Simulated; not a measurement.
# Li2Yb2Si2S8, a composed functional: a self-consistent calculation at fixed positions

Program: an electronic-structure code (development build), plane waves with its own PAW datasets. The cell is a known structure type with other elements put in, then strained and with its atoms displaced. It was generated, and needn't be a real material.

## Input

Lengths are in Å, energies in eV and positions fractional. Keys for the starting density, mixing and convergence are left out.

```yaml
crystal:
  lattice:
    - [5.994896, -0.003444, -0.061663]
    - [-0.003575, 6.342196, -0.02282]
    - [-2.605354, -0.026904, 7.75975]
  atoms:
    - { symbol: Li, position: [0.291628, 0.187832, 0.072414] }
    - { symbol: Li, position: [0.708457, 0.688432, 0.921111] }
    - { symbol: Yb, position: [0.237705, 0.16128, 0.555074] }
    - { symbol: Yb, position: [0.753869, 0.689197, 0.451282] }
    - { symbol: Si, position: [0.194277, 0.694808, 0.330461] }
    - { symbol: Si, position: [0.793629, 0.191968, 0.644883] }
    - { symbol: S, position: [0.026385, 0.441336, 0.31137] }
    - { symbol: S, position: [0.958387, 0.962558, 0.691735] }
    - { symbol: S, position: [0.93955, 0.958739, 0.270022] }
    - { symbol: S, position: [0.018022, 0.426017, 0.731249] }
    - { symbol: S, position: [0.577583, 0.179475, 0.837363] }
    - { symbol: S, position: [0.3903, 0.706361, 0.139161] }
    - { symbol: S, position: [0.438488, 0.766206, 0.587741] }
    - { symbol: S, position: [0.592068, 0.264156, 0.441105] }
kpoints:
  mp_grid: { grid: [3, 3, 3], shift: [0.5, 0.0, 0.5] }
magnetization:
  spin_polarized: false
scf:
  occupations: { method: fermi_dirac, width: 0.0408 }
  lower_state_search: "off"
hamiltonian:
  pseudopotentials: { kind: paw }
  xc: { exchange: b88, correlation: pbe }
basis:
  ecutwfc: 420
```

## Result

- Free energy: -36598.5925 eV per cell, -2614.1852 eV per atom (its zero depends on the PAW datasets)
- Energy extrapolated to zero smearing: -36598.5299 eV per cell
- Valence electrons: 110
- k-points at the start of the run: 14
- Spin: not polarised

Electrons near each atom are the smooth valence density's integral over a sphere (radii in Å: Li 1.40, Yb 1.40, Si 1.40, S 1.32). The spheres may overlap, only waves up to 11 Å⁻¹ are summed, and the values aren't ionic charges.

| Atom | Electrons |
|---|---|
| Li 1 | 2.17 |
| Li 2 | 2.19 |
| Yb 3 | 22.20 |
| Yb 4 | 22.14 |
| Si 5 | 4.35 |
| Si 6 | 5.76 |
| S 7 | 5.72 |
| S 8 | 5.94 |
| S 9 | 5.41 |
| S 10 | 5.59 |
| S 11 | 5.34 |
| S 12 | 5.32 |
| S 13 | 5.51 |
| S 14 | 5.85 |

Long-wave Fourier components of the smooth valence density, as its integral over the cell times exp(-iG·r), in electrons:

| h k l | d, Å | Re | Im |
|---|---|---|---|
| 0 0 1 | 7.732 | -49.7 | 2.08 |
| 0 1 0 | 6.342 | 4.87 | 0.36 |
| 1 0 0 | 5.663 | 4.74 | 1.85 |
| 1 0 -1 | 5.511 | -10.7 | -1.52 |
| 0 1 -1 | 4.921 | -19.9 | -9.31 |
| 0 1 1 | 4.886 | 14.1 | 8.99 |
| 1 -1 0 | 4.231 | 27.3 | -10.6 |
| 1 1 0 | 4.217 | -27.4 | -15.0 |
| 1 1 -1 | 4.164 | 23.2 | 17.6 |
| 1 -1 -1 | 4.156 | -28.4 | 14.7 |
| 1 0 1 | 3.988 | 1.12 | -3.18 |
| 0 0 2 | 3.866 | 19.9 | -2.43 |
| 1 0 -2 | 3.832 | 14.7 | 0.22 |
| 1 -1 1 | 3.385 | -24.4 | 12.0 |

This state isn't known to be the ground state.
